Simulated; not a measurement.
# Co2Nb2O8, a composed functional: a self-consistent calculation at fixed positions

Program: an electronic-structure code (development build), plane waves with its own PAW datasets. The cell is disordered. It was generated, and needn't be a real material.

## Input

Lengths are in Å, energies in eV and positions fractional. Keys for the starting density, mixing and convergence are left out.

```yaml
crystal:
  lattice:
    - [5.670414, 0.256335, 0.627214]
    - [-1.179512, 5.236825, -0.538931]
    - [0.514897, -0.385339, 4.943154]
  atoms:
    - { symbol: Co, position: [0.381353, 0.260594, 0.322583] }
    - { symbol: Co, position: [0.782017, 0.093519, 0.362137] }
    - { symbol: Nb, position: [0.88773, 0.439553, 0.866712] }
    - { symbol: Nb, position: [0.388144, 0.796832, 0.703533] }
    - { symbol: O, position: [0.470424, 0.300412, 0.750017] }
    - { symbol: O, position: [0.057526, 0.894289, 0.494395] }
    - { symbol: O, position: [0.322372, 0.830202, 0.223281] }
    - { symbol: O, position: [0.600686, 0.698496, 0.209006] }
    - { symbol: O, position: [0.80795, 0.959265, 0.805069] }
    - { symbol: O, position: [0.114402, 0.121053, 0.027883] }
    - { symbol: O, position: [0.043049, 0.532527, 0.38064] }
    - { symbol: O, position: [0.279597, 0.482409, 0.037218] }
kpoints:
  mp_grid: { grid: [3, 4, 4], shift: [0.0, 0.5, 0.5] }
magnetization:
  spin_polarized: false
scf:
  occupations: { method: gaussian, width: 0.0407 }
  lower_state_search: "off"
hamiltonian:
  pseudopotentials: { kind: paw }
  xc: { exchange: rpw86, correlation: none }
basis:
  ecutwfc: 420
```

## Result

- Free energy: -23808.5070 eV per cell, -1984.0423 eV per atom (its zero depends on the PAW datasets)
- Energy extrapolated to zero smearing: -23808.4997 eV per cell
- Valence electrons: 108
- k-points at the start of the run: 24
- Spin: not polarised

Electrons near each atom are the smooth valence density's integral over a sphere (radii in Å: Co 1.39, Nb 1.40, O 0.95). The spheres may overlap, only waves up to 11 Å⁻¹ are summed, and the values aren't ionic charges.

| Atom | Electrons |
|---|---|
| Co 1 | 16.10 |
| Co 2 | 16.10 |
| Nb 3 | 10.69 |
| Nb 4 | 10.68 |
| O 5 | 5.44 |
| O 6 | 5.36 |
| O 7 | 5.44 |
| O 8 | 5.45 |
| O 9 | 5.41 |
| O 10 | 5.41 |
| O 11 | 5.39 |
| O 12 | 5.41 |

Long-wave Fourier components of the smooth valence density, as its integral over the cell times exp(-iG·r), in electrons:

| h k l | d, Å | Re | Im |
|---|---|---|---|
| 1 0 0 | 5.523 | -4.91 | -5.17 |
| 0 1 0 | 5.230 | 7.24 | -11.5 |
| 0 0 1 | 4.809 | -7.24 | -14.4 |
| 1 -1 0 | 4.118 | -1.98 | 8.68 |
| 1 0 1 | 3.997 | -1.75 | 1.52 |
| 0 1 -1 | 3.872 | -1.55 | 7.00 |
| 1 -1 1 | 3.635 | 7.33 | -5.47 |
| 1 1 0 | 3.542 | 4.04 | 10.7 |
| 1 0 -1 | 3.344 | 6.45 | -7.82 |
| 0 1 1 | 3.281 | -21.8 | -3.26 |
| 1 1 1 | 2.856 | 5.60 | -12.0 |
| 1 1 -1 | 2.848 | -15.7 | -17.4 |
| 1 -1 -1 | 2.787 | 1.02 | 10.2 |
| 2 0 0 | 2.761 | -5.35 | 24.4 |

This state isn't known to be the ground state.
